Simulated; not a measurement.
# TlSc, a composed functional: a self-consistent calculation at fixed positions

Program: an electronic-structure code (development build), plane waves with its own PAW datasets. The cell is a known structure type with other elements put in, at an estimated volume. It was generated, and needn't be a real material.

## Input

Lengths are in Å, energies in eV and positions fractional. Keys for the starting density, mixing and convergence are left out.

```yaml
crystal:
  lattice:
    - [0.0, 2.962587, 2.962587]
    - [2.962587, 0.0, 2.962587]
    - [2.962587, 2.962587, 0.0]
  atoms:
    - { symbol: Tl, position: [0.5, 0.5, 0.5] }
    - { symbol: Sc, position: [0.0, 0.0, 0.0] }
kpoints:
  mp_grid: { grid: [3, 3, 3], shift: [0, 0, 0] }
magnetization:
  spin_polarized: false
scf:
  occupations: { method: fermi_dirac, width: 0.0646 }
hamiltonian:
  pseudopotentials: { kind: paw }
  xc: { preset: r2scan0, exx: 0.252 }
basis:
  ecutwfc: 500
```

## Result

The hybrid ran on the mesh above. Its free energy and density were then corrected to a 5×5×5 mesh, by adding the change that an r2SCAN run showed between the two meshes.

- Free energy: -13595.7121 eV per cell, -6797.8561 eV per atom (its zero depends on the PAW datasets)
- Valence electrons: 24
- k-points at the start of the run: 4
- Spin: not polarised

Electrons near each atom are the smooth valence density's integral over a sphere (radii in Å: Tl 1.40, Sc 1.40). The spheres may overlap, only waves up to 11 Å⁻¹ are summed, and the values aren't ionic charges.

| Atom | Electrons |
|---|---|
| Tl 1 | 11.51 |
| Sc 2 | 9.31 |

Long-wave Fourier components of the smooth valence density, as its integral over the cell times exp(-iG·r), in electrons:

| h k l | d, Å | Re | Im |
|---|---|---|---|
| 0 0 1 | 3.421 | -1.03 | 0.00 |
| 0 1 0 | 3.421 | -1.03 | 0.00 |
| 1 0 0 | 3.421 | -1.03 | 0.00 |
| 1 1 1 | 3.421 | -1.03 | 0.00 |
| 0 1 1 | 2.963 | 12.9 | 0.00 |
| 1 0 1 | 2.963 | 12.9 | 0.00 |
| 1 1 0 | 2.963 | 12.9 | 0.00 |
| 0 1 -1 | 2.095 | 8.47 | 0.00 |
| 1 0 -1 | 2.095 | 8.47 | 0.00 |
| 1 1 2 | 2.095 | 8.47 | 0.00 |
| 1 -1 0 | 2.095 | 8.47 | 0.00 |
| 1 2 1 | 2.095 | 8.47 | 0.00 |
| 2 1 1 | 2.095 | 8.47 | 0.00 |
| 1 1 -1 | 1.786 | 0.49 | 0.00 |

A later search on this cell and these settings reached a state 60 meV per atom lower, so the state above isn't the ground state.
